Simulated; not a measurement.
# Cl2Te2O6, a composed functional: a self-consistent calculation at fixed positions

Program: an electronic-structure code (development build), plane waves with its own PAW datasets. The cell is a known structure type with other elements put in, then strained and with its atoms displaced. It was generated, and needn't be a real material.

## Input

Lengths are in Å, energies in eV and positions fractional. Keys for the starting density, mixing and convergence are left out.

```yaml
crystal:
  lattice:
    - [3.410679, -0.004789, 0.005269]
    - [1.712883, -5.362411, 0.00459]
    - [-0.012261, 0.002889, -7.935034]
  atoms:
    - { symbol: Cl, position: [0.246177, 0.491585, 0.772151] }
    - { symbol: Cl, position: [0.768976, 0.486661, 0.25036] }
    - { symbol: Te, position: [0.999289, 0.003573, 0.010759] }
    - { symbol: Te, position: [0.009933, 0.966721, 0.492691] }
    - { symbol: O, position: [0.933624, 0.165295, 0.750758] }
    - { symbol: O, position: [0.094784, 0.860241, 0.279002] }
    - { symbol: O, position: [0.651776, 0.719652, 0.959851] }
    - { symbol: O, position: [0.371367, 0.247713, 0.440481] }
    - { symbol: O, position: [0.368199, 0.257589, 0.044322] }
    - { symbol: O, position: [0.673136, 0.731434, 0.56454] }
kpoints:
  mp_grid: { grid: [4, 2, 2], shift: [0, 0, 0] }
magnetization:
  spin_polarized: false
scf:
  occupations: { method: fermi_dirac, width: 0.0211 }
hamiltonian:
  pseudopotentials: { kind: paw }
  xc:
    exchange: hjs_pbesol
    correlation: pbesol
    exx: { coeff: 0.185, omega: 0.29 }
basis:
  ecutwfc: 420
```

## Result

The hybrid ran on the mesh above. Its free energy and density were then corrected to a 6×4×3 mesh, by adding the change that a PBEsol run showed between the two meshes.

- Free energy: -19324.0936 eV per cell, -1932.4094 eV per atom (its zero depends on the PAW datasets)
- Valence electrons: 82
- k-points at the start of the run: 12
- Spin: not polarised

Electrons near each atom are the smooth valence density's integral over a sphere (radii in Å: Cl 1.28, Te 1.40, O 0.95). The spheres may overlap, only waves up to 11 Å⁻¹ are summed, and the values aren't ionic charges.

| Atom | Electrons |
|---|---|
| Cl 1 | 5.85 |
| Cl 2 | 5.90 |
| Te 3 | 13.76 |
| Te 4 | 14.29 |
| O 5 | 5.42 |
| O 6 | 5.74 |
| O 7 | 5.36 |
| O 8 | 5.38 |
| O 9 | 5.46 |
| O 10 | 5.47 |

Long-wave Fourier components of the smooth valence density, as its integral over the cell times exp(-iG·r), in electrons:

| h k l | d, Å | Re | Im |
|---|---|---|---|
| 0 0 1 | 7.935 | 0.24 | -1.62 |
| 0 1 0 | 5.360 | 18.6 | 0.96 |
| 0 1 -1 | 4.443 | -3.46 | -1.14 |
| 0 1 1 | 4.440 | -0.02 | -5.78 |
| 0 0 2 | 3.967 | 18.9 | 2.19 |
| 1 1 0 | 3.253 | 13.4 | 0.35 |
| 1 0 0 | 3.248 | 16.8 | -0.22 |
| 0 1 -2 | 3.190 | 19.3 | 2.88 |
| 0 1 2 | 3.188 | 20.0 | 2.45 |
| 1 1 -1 | 3.013 | -1.05 | 0.17 |
| 1 0 -1 | 3.008 | 0.76 | 0.79 |
| 1 1 1 | 3.006 | 0.54 | -3.75 |
| 1 0 1 | 3.003 | -3.23 | -0.23 |
| 0 2 0 | 2.680 | 3.14 | 2.09 |

This state isn't known to be the ground state.
